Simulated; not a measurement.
# Si8La4Li4, PBE: a self-consistent calculation at fixed positions

Program: an electronic-structure code (development build), plane waves with its own PAW datasets. The cell is a known structure type with other elements put in, then strained and with its atoms displaced. It was generated, and needn't be a real material.

## Input

Lengths are in Å, energies in eV and positions fractional. Keys for the starting density, mixing and convergence are left out.

```yaml
crystal:
  lattice:
    - [7.601193, -0.138383, 0.05321]
    - [-0.070704, 3.832826, 0.017179]
    - [0.073804, 0.046636, 10.489805]
  atoms:
    - { symbol: Si, position: [0.210655, 0.253656, 0.070157] }
    - { symbol: Si, position: [0.287875, 0.755121, 0.564909] }
    - { symbol: Si, position: [0.714068, 0.246415, 0.408043] }
    - { symbol: Si, position: [0.787958, 0.746167, 0.941444] }
    - { symbol: Si, position: [0.164674, 0.233445, 0.67795] }
    - { symbol: Si, position: [0.329205, 0.750305, 0.187162] }
    - { symbol: Si, position: [0.675651, 0.22517, 0.829028] }
    - { symbol: Si, position: [0.841757, 0.776672, 0.301408] }
    - { symbol: La, position: [0.134788, 0.293365, 0.35622] }
    - { symbol: La, position: [0.390035, 0.722662, 0.851859] }
    - { symbol: La, position: [0.637499, 0.191933, 0.140926] }
    - { symbol: La, position: [0.839447, 0.761412, 0.623588] }
    - { symbol: Li, position: [0.49717, 0.254533, 0.628699] }
    - { symbol: Li, position: [0.010678, 0.769126, 0.11088] }
    - { symbol: Li, position: [0.979676, 0.244061, 0.863792] }
    - { symbol: Li, position: [0.503483, 0.762756, 0.379947] }
kpoints:
  mp_grid: { grid: [3, 5, 2], shift: [0.5, 0.5, 0.5] }
magnetization:
  spin_polarized: false
scf:
  occupations: { method: fermi_dirac }
  lower_state_search: "off"
hamiltonian:
  pseudopotentials: { kind: paw }
  xc: pbe
basis:
  ecutwfc: 420
```

## Result

- Free energy: -30913.3942 eV per cell, -1932.0871 eV per atom (its zero depends on the PAW datasets)
- Energy extrapolated to zero smearing: -30913.3279 eV per cell
- Valence electrons: 88
- k-points at the start of the run: 15
- Spin: not polarised

Electrons near each atom are the smooth valence density's integral over a sphere (radii in Å: Si 1.40, La 1.40, Li 1.40). The spheres may overlap, only waves up to 11 Å⁻¹ are summed, and the values aren't ionic charges.

| Atom | Electrons |
|---|---|
| Si 1 | 3.35 |
| Si 2 | 3.41 |
| Si 3 | 3.49 |
| Si 4 | 3.46 |
| Si 5 | 3.42 |
| Si 6 | 3.50 |
| Si 7 | 3.59 |
| Si 8 | 3.55 |
| La 9 | 8.34 |
| La 10 | 8.31 |
| La 11 | 8.38 |
| La 12 | 8.25 |
| Li 13 | 3.04 |
| Li 14 | 3.22 |
| Li 15 | 3.15 |
| Li 16 | 3.12 |

Long-wave Fourier components of the smooth valence density, as the integral over the cell of the density times exp(-iG·r), in electrons:

| h k l | d, Å | Re | Im |
|---|---|---|---|
| 0 0 1 | 10.489 | -0.31 | -1.29 |
| 1 0 0 | 7.597 | -1.60 | 2.19 |
| 1 0 1 | 6.195 | -7.10 | -1.36 |
| 1 0 -1 | 6.111 | -5.87 | 2.71 |
| 0 0 2 | 5.244 | -5.86 | -0.24 |
| 1 0 2 | 4.345 | 7.39 | 0.66 |
| 1 0 -2 | 4.287 | -5.00 | 1.30 |
| 0 1 0 | 3.831 | 1.31 | 0.41 |
| 2 0 0 | 3.798 | -4.63 | -0.20 |
| 0 1 1 | 3.609 | -5.12 | -1.43 |
| 2 0 1 | 3.588 | -10.8 | 0.58 |
| 0 1 -1 | 3.587 | 7.48 | 0.46 |
| 2 0 -1 | 3.555 | 14.1 | -1.12 |
| 0 0 3 | 3.496 | -0.49 | 0.85 |

This state isn't known to be the ground state.
